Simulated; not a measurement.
# Cs2Cu4Cl6, PBE +U: a self-consistent calculation at fixed positions

Program: an electronic-structure code (development build), plane waves with its own PAW datasets. The cell is strained, with displaced atoms. It was generated, and needn't be a real material.

## Input

Lengths are in Å, energies in eV and positions fractional. Keys for the starting density, mixing and convergence are left out.

```yaml
crystal:
  lattice:
    - [4.784179, 5.946138, -0.022656]
    - [4.963522, -6.089442, -0.003445]
    - [0.015374, 0.009042, -5.517127]
  atoms:
    - { symbol: Cs, position: [0.678562, 0.317709, 0.759095] }
    - { symbol: Cs, position: [0.322156, 0.67886, 0.264221] }
    - { symbol: Cu, position: [0.837161, 0.836789, 0.009946] }
    - { symbol: Cu, position: [0.156592, 0.164264, 0.4982] }
    - { symbol: Cu, position: [0.164805, 0.171656, 0.004086] }
    - { symbol: Cu, position: [0.847714, 0.836608, 0.490435] }
    - { symbol: Cl, position: [0.117633, 0.886611, 0.741186] }
    - { symbol: Cl, position: [0.898313, 0.107188, 0.242353] }
    - { symbol: Cl, position: [0.601341, 0.828969, 0.755923] }
    - { symbol: Cl, position: [0.401503, 0.167977, 0.251585] }
    - { symbol: Cl, position: [0.837494, 0.597411, 0.257797] }
    - { symbol: Cl, position: [0.173124, 0.405299, 0.733415] }
kpoints:
  mp_grid: { grid: [3, 3, 3], shift: [0.0, 0.0, 0.0] }
magnetization:
  spin_polarized: false
scf:
  occupations: { method: fermi_dirac }
  lower_state_search: "off"
hamiltonian:
  pseudopotentials: { kind: paw }
  xc: pbe
  hubbard:
    projectors: all-electron-ortho-atomic
    sites: [{ species: Cu, l: d, u_eff: 3.29 }]
basis:
  ecutwfc: 420
```

## Result

- Free energy: -44330.0355 eV per cell, -3694.1696 eV per atom (its zero depends on the PAW datasets)
- Energy extrapolated to zero smearing: -44330.0355 eV per cell
- Valence electrons: 136
- k-points at the start of the run: 14
- Spin: not polarised

Electrons near each atom are the smooth valence density's integral over a sphere (radii in Å: Cs 1.40, Cu 1.40, Cl 1.28). The spheres may overlap, only waves up to 11 Å⁻¹ are summed, and the values aren't ionic charges.

| Atom | Electrons |
|---|---|
| Cs 1 | 6.67 |
| Cs 2 | 6.68 |
| Cu 3 | 18.52 |
| Cu 4 | 18.57 |
| Cu 5 | 18.51 |
| Cu 6 | 18.53 |
| Cl 7 | 6.23 |
| Cl 8 | 6.29 |
| Cl 9 | 6.26 |
| Cl 10 | 6.27 |
| Cl 11 | 6.27 |
| Cl 12 | 6.26 |

Eigenvalues of the Hubbard occupation matrices (for one spin):

- Cu 3 3d: 0.99 0.99 0.99 0.99 1.00
- Cu 4 3d: 0.99 0.99 0.99 0.99 1.00
- Cu 5 3d: 0.99 0.99 0.99 0.99 1.00
- Cu 6 3d: 0.99 0.99 0.99 0.99 1.00

Long-wave Fourier components of the smooth valence density, as its integral over the cell times exp(-iG·r), in electrons:

| h k l | d, Å | Re | Im |
|---|---|---|---|
| 0 1 0 | 7.684 | 35.8 | -0.23 |
| 1 0 0 | 7.465 | 38.4 | -1.00 |
| 1 -1 0 | 6.016 | 66.7 | 0.21 |
| 0 0 1 | 5.517 | -0.98 | -2.77 |
| 1 1 0 | 4.872 | -28.3 | 0.94 |
| 0 1 1 | 4.486 | 0.99 | -2.55 |
| 0 1 -1 | 4.477 | -0.73 | 0.44 |
| 1 0 1 | 4.450 | -0.83 | -0.40 |
| 1 0 -1 | 4.423 | -3.37 | 3.57 |
| 1 -1 1 | 4.073 | -2.49 | -2.02 |
| 1 -1 -1 | 4.059 | 2.69 | 3.86 |
| 0 2 0 | 3.842 | -36.9 | 0.76 |
| 1 -2 0 | 3.748 | 36.4 | 0.62 |
| 2 0 0 | 3.732 | -31.7 | 0.58 |

This state isn't known to be the ground state.
